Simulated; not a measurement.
# O2FLaV, HSE06: a self-consistent calculation at fixed positions

Program: an electronic-structure code (development build), plane waves with its own PAW datasets. The cell is a crystal's, with a point defect. It was generated, and needn't be a real material.

## Input

Lengths are in Å, energies in eV and positions fractional. Keys for the starting density, mixing and convergence are left out.

```yaml
crystal:
  lattice:
    - [3.935413, -0.015536, -0.011486]
    - [-0.015536, 3.987293, -0.020539]
    - [-0.011486, -0.020539, 3.973477]
  atoms:
    - { symbol: O, position: [0.490288, 0.526979, 0.993403] }
    - { symbol: F, position: [0.992818, 0.459267, 0.461558] }
    - { symbol: O, position: [0.539416, 0.995851, 0.431929] }
    - { symbol: La, position: [0.029059, 0.995977, 0.047323] }
    - { symbol: V, position: [0.4664, 0.536597, 0.523531], spin: 2.0 }
kpoints:
  mp_grid: { grid: [3, 3, 3], shift: [0, 0, 0] }
magnetization:
  spin_polarized: true
scf:
  occupations: { method: fermi_dirac }
hamiltonian:
  pseudopotentials: { kind: paw }
  xc: hse06
basis:
  ecutwfc: 420
```

## Result

The hybrid ran on the mesh above. Its free energy and density were then corrected to a 5×5×5 mesh, by adding the change that a PBE run showed between the two meshes.

- Free energy: -11114.3682 eV per cell, -2222.8736 eV per atom (its zero depends on the PAW datasets)
- Valence electrons: 43
- k-points at the start of the run: 14
- Spin: collinear
- Total spin moment of the cell: about 2.9 μB

Electrons near each atom are the smooth valence density's integral over a sphere (radii in Å: O 0.95, F 0.96, La 1.40, V 1.40). The spheres may overlap, only waves up to 11 Å⁻¹ are summed, and the values aren't ionic charges. The spin moments are the program's own, from other spheres that don't overlap.

| Atom | Electrons | Spin moment, μB |
|---|---|---|
| O 1 | 5.77 | 0.04 |
| F 2 | 6.84 | 0.04 |
| O 3 | 5.77 | 0.02 |
| La 4 | 8.10 | 0.08 |
| V 5 | 13.23 | 1.85 |

Long-wave Fourier components of the smooth valence density, as its integral over the cell times exp(-iG·r), in electrons:

| h k l | d, Å | Re | Im |
|---|---|---|---|
| 0 1 0 | 3.987 | -9.56 | 1.90 |
| 0 0 1 | 3.973 | -9.59 | -3.71 |
| 1 0 0 | 3.935 | -8.25 | -1.92 |
| 0 1 -1 | 2.829 | 8.44 | 3.22 |
| 1 -1 0 | 2.812 | 5.57 | 6.04 |
| 1 0 -1 | 2.804 | 4.85 | 1.47 |
| 0 1 1 | 2.800 | 7.20 | -2.75 |
| 1 1 0 | 2.790 | 6.56 | -1.75 |
| 1 0 1 | 2.788 | 5.99 | -2.29 |
| 1 -1 1 | 2.299 | 7.22 | -1.41 |
| 1 1 -1 | 2.296 | 6.57 | -3.08 |
| 1 -1 -1 | 2.292 | 7.12 | -7.25 |
| 1 1 1 | 2.271 | 6.33 | 3.03 |
| 0 2 0 | 1.994 | 15.9 | -1.35 |

This state isn't known to be the ground state. A hybrid can settle in a wrong state on a partly filled d or f shell, so these values are doubtful.
